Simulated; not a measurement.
# O3PbTi, a composed functional: a self-consistent calculation at fixed positions

Program: an electronic-structure code (development build), plane waves with its own PAW datasets. The cell matches entry 1521255 of the Crystallography Open Database, at 1.000 times its volume per atom.

## Input

Lengths are in Å, energies in eV and positions fractional. Keys for the starting density, mixing and convergence are left out.

```yaml
crystal:
  lattice:
    - [3.9039, 0.0, 0.0]
    - [0.0, 3.9039, 0.0]
    - [0.0, 0.0, 4.1348]
  atoms:
    - { symbol: O, position: [0.5, 0.0, 0.613] }
    - { symbol: O, position: [0.0, 0.5, 0.613] }
    - { symbol: O, position: [0.5, 0.5, 0.1339] }
    - { symbol: Pb, position: [0.0, 0.0, 0.0] }
    - { symbol: Ti, position: [0.5, 0.5, 0.5281] }
kpoints:
  mp_grid: { grid: [3, 3, 3], shift: [0, 0, 0] }
magnetization:
  spin_polarized: false
scf:
  occupations: { method: gaussian, width: 0.0435 }
hamiltonian:
  pseudopotentials: { kind: paw }
  xc:
    exchange: pbe
    correlation: pbe
    exx: { coeff: 0.449, omega: 0.168 }
basis:
  ecutwfc: 420
```

## Result

The hybrid ran on the mesh above. Its free energy and density were then corrected to a 5×5×4 mesh, by adding the change that a PBE run showed between the two meshes.

- Free energy: -16117.1264 eV per cell, -3223.4253 eV per atom (its zero depends on the PAW datasets)
- Valence electrons: 44
- k-points at the start of the run: 6
- Spin: not polarised

Electrons near each atom are the smooth valence density's integral over a sphere (radii in Å: O 0.95, Pb 1.40, Ti 1.40). The spheres may overlap, only waves up to 11 Å⁻¹ are summed, and the values aren't ionic charges.

| Atom | Electrons |
|---|---|
| O 1 | 5.79 |
| O 2 | 5.79 |
| O 3 | 5.88 |
| Pb 4 | 11.78 |
| Ti 5 | 12.40 |

Long-wave Fourier components of the smooth valence density, as its integral over the cell times exp(-iG·r), in electrons:

| h k l | d, Å | Re | Im |
|---|---|---|---|
| 0 0 1 | 4.135 | -3.48 | 4.41 |
| 0 1 0 | 3.904 | -4.28 | 0.00 |
| 1 0 0 | 3.904 | -4.28 | 0.00 |
| 0 1 1 | 2.839 | 10.8 | 2.07 |
| 0 1 -1 | 2.839 | 10.8 | -2.07 |
| 1 0 1 | 2.839 | 10.8 | 2.07 |
| 1 0 -1 | 2.839 | 10.8 | -2.07 |
| 1 1 0 | 2.760 | 9.11 | 0.00 |
| 1 -1 0 | 2.760 | 9.11 | 0.00 |
| 1 1 1 | 2.296 | 7.87 | -6.57 |
| 1 1 -1 | 2.296 | 7.87 | 6.57 |
| 1 -1 1 | 2.296 | 7.87 | -6.57 |
| 1 -1 -1 | 2.296 | 7.87 | 6.57 |
| 0 0 2 | 2.067 | 9.70 | -11.3 |

This state isn't known to be the ground state.
